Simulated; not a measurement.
# Te2Ir3O6Br2, a composed functional: a self-consistent calculation at fixed positions

Program: an electronic-structure code (development build), plane waves with its own PAW datasets. The cell is a known structure type with other elements put in, at an estimated volume. It was generated, and needn't be a real material.

## Input

Lengths are in Å, energies in eV and positions fractional. Keys for the starting density, mixing and convergence are left out.

```yaml
crystal:
  lattice:
    - [-8.196284, 0.0, 0.0]
    - [-1.391926, -3.137666, 4.444379]
    - [-1.391926, 3.137666, 4.444379]
  atoms:
    - { symbol: Te, position: [0.76057, 0.66206, 0.66206] }
    - { symbol: Te, position: [0.23943, 0.33794, 0.33794] }
    - { symbol: Ir, position: [0.64117, 0.08294, 0.08294] }
    - { symbol: Ir, position: [0.35883, 0.91706, 0.91706] }
    - { symbol: O, position: [0.6325, 0.3858, 0.779] }
    - { symbol: O, position: [0.3675, 0.221, 0.6142] }
    - { symbol: O, position: [0.3675, 0.6142, 0.221] }
    - { symbol: O, position: [0.6325, 0.779, 0.3858] }
    - { symbol: Ir, position: [0.5, 0.5, 0.5] }
    - { symbol: O, position: [0.3717, 0.1405, 0.1405] }
    - { symbol: O, position: [0.6283, 0.8595, 0.8595] }
    - { symbol: Br, position: [0.86042, 0.21243, 0.21243] }
    - { symbol: Br, position: [0.13958, 0.78757, 0.78757] }
kpoints:
  mp_grid: { grid: [3, 4, 4], shift: [0.0, 0.0, 0.0] }
magnetization:
  spin_polarized: false
scf:
  occupations: { method: tetrahedron }
  lower_state_search: "off"
hamiltonian:
  pseudopotentials: { kind: paw }
  xc: { exchange: r2scan, correlation: pbe }
basis:
  ecutwfc: 500
```

## Result

- Free energy: -58812.3469 eV per cell, -4524.0267 eV per atom (its zero depends on the PAW datasets)
- Valence electrons: 133
- k-points at the start of the run: 17
- Spin: not polarised

Electrons near each atom are the smooth valence density's integral over a sphere (radii in Å: Te 1.40, Ir 1.40, O 0.95, Br 1.40). The spheres may overlap, only waves up to 11 Å⁻¹ are summed, and the values aren't ionic charges.

| Atom | Electrons |
|---|---|
| Te 1 | 14.71 |
| Te 2 | 14.71 |
| Ir 3 | 16.39 |
| Ir 4 | 16.39 |
| O 5 | 5.95 |
| O 6 | 5.95 |
| O 7 | 5.95 |
| O 8 | 5.95 |
| Ir 9 | 16.58 |
| O 10 | 5.84 |
| O 11 | 5.84 |
| Br 12 | 6.17 |
| Br 13 | 6.17 |

Long-wave Fourier components of the smooth valence density, as its integral over the cell times exp(-iG·r), in electrons:

| h k l | d, Å | Re | Im |
|---|---|---|---|
| 1 0 0 | 7.822 | -48.8 | 0.00 |
| 0 0 1 | 5.127 | 0.03 | 0.00 |
| 0 1 0 | 5.127 | 0.03 | 0.00 |
| 1 0 1 | 4.673 | -12.6 | 0.00 |
| 1 1 0 | 4.673 | -12.6 | 0.00 |
| 1 1 1 | 4.482 | 14.6 | 0.00 |
| 0 1 1 | 4.444 | 15.7 | 0.00 |
| 1 0 -1 | 3.984 | 10.1 | 0.00 |
| 1 -1 0 | 3.984 | 10.1 | 0.00 |
| 2 0 0 | 3.911 | -18.5 | 0.00 |
| 2 1 1 | 3.500 | -1.76 | 0.00 |
| 1 -1 -1 | 3.447 | -68.6 | 0.00 |
| 2 0 1 | 3.405 | -0.75 | 0.00 |
| 2 1 0 | 3.405 | -0.75 | 0.00 |

This state isn't known to be the ground state.
